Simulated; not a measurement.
# SrO6B2Na, PBE: a self-consistent calculation at fixed positions

Program: an electronic-structure code (development build), plane waves with its own PAW datasets. The cell is a known structure type with other elements put in, at an estimated volume. It was generated, and needn't be a real material.

## Input

Lengths are in Å, energies in eV and positions fractional. Keys for the starting density, mixing and convergence are left out.

```yaml
crystal:
  lattice:
    - [2.427683, 4.204869, 0.0]
    - [-2.427683, 4.204869, 0.0]
    - [-2.427683, 1.40162, 5.492459]
  atoms:
    - { symbol: Sr, position: [0.0, 0.0, 0.0] }
    - { symbol: O, position: [0.46, 0.213, 0.738] }
    - { symbol: O, position: [0.327, 0.722, 0.738] }
    - { symbol: O, position: [0.951, 0.589, 0.738] }
    - { symbol: O, position: [0.54, 0.787, 0.262] }
    - { symbol: O, position: [0.673, 0.278, 0.262] }
    - { symbol: O, position: [0.049, 0.411, 0.262] }
    - { symbol: B, position: [0.262, 0.476, 0.786] }
    - { symbol: B, position: [0.738, 0.524, 0.214] }
    - { symbol: Na, position: [0.5, 0.0, 0.5] }
kpoints:
  mp_grid: { grid: [5, 5, 4], shift: [0.0, 0.5, 0.0] }
magnetization:
  spin_polarized: false
scf:
  occupations: { method: fermi_dirac }
  lower_state_search: "off"
hamiltonian:
  pseudopotentials: { kind: paw }
  xc: pbe
basis:
  ecutwfc: 420
```

## Result

- Free energy: -8747.5443 eV per cell, -874.7544 eV per atom (its zero depends on the PAW datasets)
- Energy extrapolated to zero smearing: -8747.3975 eV per cell
- Valence electrons: 61
- k-points at the start of the run: 51
- Spin: not polarised

Electrons near each atom are the smooth valence density's integral over a sphere (radii in Å: Sr 1.40, O 0.95, B 1.15, Na 1.40). The spheres may overlap, only waves up to 11 Å⁻¹ are summed, and the values aren't ionic charges.

| Atom | Electrons |
|---|---|
| Sr 1 | 8.07 |
| O 2 | 5.80 |
| O 3 | 5.80 |
| O 4 | 5.80 |
| O 5 | 5.80 |
| O 6 | 5.80 |
| O 7 | 5.80 |
| B 8 | 6.33 |
| B 9 | 6.33 |
| Na 10 | 9.27 |

Long-wave Fourier components of the smooth valence density, as its integral over the cell times exp(-iG·r), in electrons:

| h k l | d, Å | Re | Im |
|---|---|---|---|
| 0 0 1 | 5.492 | -2.12 | 0.00 |
| 1 0 0 | 4.074 | -6.54 | 0.00 |
| 0 1 1 | 4.074 | -6.54 | 0.00 |
| 1 1 0 | 4.074 | -6.54 | 0.00 |
| 1 0 -1 | 3.745 | 1.98 | 0.00 |
| 0 1 0 | 3.745 | 1.98 | 0.00 |
| 1 1 1 | 3.745 | 1.98 | 0.00 |
| 1 0 1 | 2.943 | 21.1 | 0.00 |
| 0 1 2 | 2.943 | 21.1 | 0.00 |
| 1 1 -1 | 2.943 | 21.1 | 0.00 |
| 0 0 2 | 2.746 | -16.2 | 0.00 |
| 0 1 -1 | 2.594 | 1.80 | 0.00 |
| 1 1 2 | 2.594 | 1.80 | 0.00 |
| 1 0 -2 | 2.594 | 1.80 | 0.00 |

This state isn't known to be the ground state.
